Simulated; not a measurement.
# La2S2O2Ag2, PBE: a self-consistent calculation at fixed positions

Program: an electronic-structure code (development build), plane waves with its own PAW datasets. The cell is strained, with displaced atoms. It was generated, and needn't be a real material.

## Input

Lengths are in Å, energies in eV and positions fractional. Keys for the starting density, mixing and convergence are left out.

```yaml
crystal:
  lattice:
    - [3.959659, -0.03815, 0.048728]
    - [-0.03815, 3.919991, 0.002868]
    - [0.108587, 0.006391, 8.873288]
  atoms:
    - { symbol: La, position: [0.250323, 0.241899, 0.134177] }
    - { symbol: La, position: [0.753485, 0.738929, 0.864974] }
    - { symbol: S, position: [0.249223, 0.263093, 0.693779] }
    - { symbol: S, position: [0.753173, 0.752616, 0.303638] }
    - { symbol: O, position: [0.754989, 0.259443, 0.999924] }
    - { symbol: O, position: [0.252044, 0.751805, 0.001169] }
    - { symbol: Ag, position: [0.746085, 0.248728, 0.502836] }
    - { symbol: Ag, position: [0.251558, 0.757564, 0.501306] }
kpoints:
  mp_grid: { grid: [5, 5, 2], shift: [0.5, 0.5, 0.0] }
magnetization:
  spin_polarized: false
scf:
  occupations: { method: cold, width: 0.0137 }
  lower_state_search: "off"
hamiltonian:
  pseudopotentials: { kind: paw }
  xc: pbe
total_charge: -2
basis:
  ecutwfc: 420
```

## Result

- Free energy: -30601.0979 eV per cell, -3825.1372 eV per atom (its zero depends on the PAW datasets)
- Energy extrapolated to zero smearing: -30601.0980 eV per cell
- Valence electrons: 86
- k-points at the start of the run: 26
- Spin: not polarised

Electrons near each atom are the smooth valence density's integral over a sphere (radii in Å: La 1.40, S 1.32, O 0.95, Ag 1.40). The spheres may overlap, only waves up to 11 Å⁻¹ are summed, and the values aren't ionic charges.

| Atom | Electrons |
|---|---|
| La 1 | 8.58 |
| La 2 | 8.58 |
| S 3 | 5.56 |
| S 4 | 5.54 |
| O 5 | 5.83 |
| O 6 | 5.83 |
| Ag 7 | 18.34 |
| Ag 8 | 18.34 |

Long-wave Fourier components of the smooth valence density, as its integral over the cell times exp(-iG·r), in electrons:

| h k l | d, Å | Re | Im |
|---|---|---|---|
| 0 0 1 | 8.871 | -15.4 | 0.43 |
| 0 0 2 | 4.436 | 33.7 | -1.00 |
| 1 0 0 | 3.958 | -0.18 | 0.01 |
| 0 1 0 | 3.919 | 0.22 | 0.02 |
| 1 0 1 | 3.648 | -1.06 | 0.07 |
| 0 1 1 | 3.587 | -2.28 | -0.76 |
| 0 1 -1 | 3.583 | 0.23 | 0.84 |
| 1 0 -1 | 3.582 | 2.19 | -0.01 |
| 1 0 2 | 2.990 | -11.6 | 0.03 |
| 0 0 3 | 2.957 | -18.1 | 0.94 |
| 0 1 2 | 2.940 | -10.5 | -0.43 |
| 0 1 -2 | 2.934 | 11.7 | 0.22 |
| 1 0 -2 | 2.918 | 10.3 | -0.23 |
| 1 -1 0 | 2.812 | -20.7 | -1.09 |

This state isn't known to be the ground state.
